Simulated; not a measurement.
# Pr4P8, a composed functional: a self-consistent calculation at fixed positions

Program: an electronic-structure code (development build), plane waves with its own PAW datasets. The cell is a known structure type with other elements put in, then strained and with its atoms displaced. It was generated, and needn't be a real material.

## Input

Lengths are in Å, energies in eV and positions fractional. Keys for the starting density, mixing and convergence are left out.

```yaml
crystal:
  lattice:
    - [6.705824, -0.298339, -0.234469]
    - [-0.161295, 3.546398, 0.075324]
    - [-0.315642, 0.187555, 9.555948]
  atoms:
    - { symbol: Pr, position: [0.276564, 0.291505, 0.153469] }
    - { symbol: Pr, position: [0.219105, 0.76292, 0.662813] }
    - { symbol: Pr, position: [0.764224, 0.277888, 0.323445] }
    - { symbol: Pr, position: [0.706682, 0.740632, 0.849867] }
    - { symbol: P, position: [0.909856, 0.245273, 0.635133] }
    - { symbol: P, position: [0.609181, 0.763081, 0.152651] }
    - { symbol: P, position: [0.390947, 0.236575, 0.865145] }
    - { symbol: P, position: [0.118547, 0.765284, 0.325828] }
    - { symbol: P, position: [0.882006, 0.231992, 0.050223] }
    - { symbol: P, position: [0.574136, 0.779853, 0.520549] }
    - { symbol: P, position: [0.39117, 0.257961, 0.475298] }
    - { symbol: P, position: [0.116449, 0.738671, 0.948428] }
kpoints:
  mp_grid: { grid: [3, 5, 2], shift: [0.0, 0.5, 0.0] }
magnetization:
  spin_polarized: false
scf:
  occupations: { method: fermi_dirac, width: 0.0252 }
  lower_state_search: "off"
hamiltonian:
  pseudopotentials: { kind: paw }
  xc:
    exchange: { pbe: { weight: 1.0, kappa: 0.665, mu: 0.1402 } }
    correlation: lda
basis:
  ecutwfc: 420
```

## Result

- Free energy: -33708.8122 eV per cell, -2809.0677 eV per atom (its zero depends on the PAW datasets)
- Energy extrapolated to zero smearing: -33708.7648 eV per cell
- Valence electrons: 92
- k-points at the start of the run: 16
- Spin: not polarised

Electrons near each atom are the smooth valence density's integral over a sphere (radii in Å: Pr 1.40, P 1.39). The spheres may overlap, only waves up to 11 Å⁻¹ are summed, and the values aren't ionic charges.

| Atom | Electrons |
|---|---|
| Pr 1 | 10.73 |
| Pr 2 | 10.69 |
| Pr 3 | 10.70 |
| Pr 4 | 10.59 |
| P 5 | 4.51 |
| P 6 | 4.80 |
| P 7 | 4.68 |
| P 8 | 4.58 |
| P 9 | 4.66 |
| P 10 | 4.90 |
| P 11 | 4.94 |
| P 12 | 4.62 |

Long-wave Fourier components of the smooth valence density, as its integral over the cell times exp(-iG·r), in electrons:

| h k l | d, Å | Re | Im |
|---|---|---|---|
| 0 0 1 | 9.534 | 2.43 | -1.67 |
| 1 0 0 | 6.675 | -2.20 | -1.41 |
| 1 0 -1 | 5.644 | -1.84 | 0.80 |
| 1 0 1 | 5.308 | 2.76 | 1.22 |
| 0 0 2 | 4.767 | -7.81 | -1.01 |
| 1 0 -2 | 4.005 | 16.1 | 1.72 |
| 1 0 2 | 3.765 | -18.5 | -2.91 |
| 0 1 0 | 3.534 | -1.74 | 0.24 |
| 0 1 1 | 3.354 | -17.6 | 2.34 |
| 2 0 0 | 3.337 | -19.6 | -2.38 |
| 0 1 -1 | 3.275 | 14.9 | -2.30 |
| 1 -1 0 | 3.243 | -0.62 | 0.55 |
| 2 0 -1 | 3.216 | -4.49 | -2.22 |
| 0 0 3 | 3.178 | -0.90 | 4.04 |

This state isn't known to be the ground state.
